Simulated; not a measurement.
# NdP, PBE: a self-consistent calculation at fixed positions

Program: an electronic-structure code (development build), plane waves with its own PAW datasets. The cell matches entry 1538156 of the Crystallography Open Database, at 0.955 times its volume per atom.

## Input

Lengths are in Å, energies in eV and positions fractional. Keys for the starting density, mixing and convergence are left out.

```yaml
crystal:
  lattice:
    - [0.0, 2.874465, 2.874465]
    - [2.874465, 0.0, 2.874465]
    - [2.874465, 2.874465, 0.0]
  atoms:
    - { symbol: Nd, position: [0.0, 0.0, 0.0] }
    - { symbol: P, position: [0.5, 0.5, 0.5] }
kpoints:
  mp_grid: { grid: [5, 5, 5], shift: [0.0, 0.0, 0.0] }
magnetization:
  spin_polarized: false
scf:
  occupations: { method: fermi_dirac }
  lower_state_search: "off"
hamiltonian:
  pseudopotentials: { kind: paw }
  xc: pbe
basis:
  ecutwfc: 420
```

## Result

- Free energy: -8088.1773 eV per cell, -4044.0887 eV per atom (its zero depends on the PAW datasets)
- Energy extrapolated to zero smearing: -8087.8875 eV per cell
- Valence electrons: 19
- k-points at the start of the run: 10
- Spin: not polarised

Electrons near each atom are the smooth valence density's integral over a sphere (radii in Å: Nd 1.40, P 1.39). The spheres may overlap, only waves up to 11 Å⁻¹ are summed, and the values aren't ionic charges.

| Atom | Electrons |
|---|---|
| Nd 1 | 11.54 |
| P 2 | 4.60 |

Long-wave Fourier components of the smooth valence density, as its integral over the cell times exp(-iG·r), in electrons:

| h k l | d, Å | Re | Im |
|---|---|---|---|
| 0 0 1 | 3.319 | 5.09 | 0.00 |
| 0 1 0 | 3.319 | 5.09 | 0.00 |
| 1 0 0 | 3.319 | 5.09 | 0.00 |
| 1 1 1 | 3.319 | 5.09 | 0.00 |
| 0 1 1 | 2.874 | 7.79 | 0.00 |
| 1 0 1 | 2.874 | 7.79 | 0.00 |
| 1 1 0 | 2.874 | 7.79 | 0.00 |
| 0 1 -1 | 2.033 | 3.60 | 0.00 |
| 1 0 -1 | 2.033 | 3.60 | 0.00 |
| 1 1 2 | 2.033 | 3.60 | 0.00 |
| 1 2 1 | 2.033 | 3.60 | 0.00 |
| 1 -1 0 | 2.033 | 3.60 | 0.00 |
| 2 1 1 | 2.033 | 3.60 | 0.00 |
| 1 1 -1 | 1.733 | 2.08 | 0.00 |

This state isn't known to be the ground state.
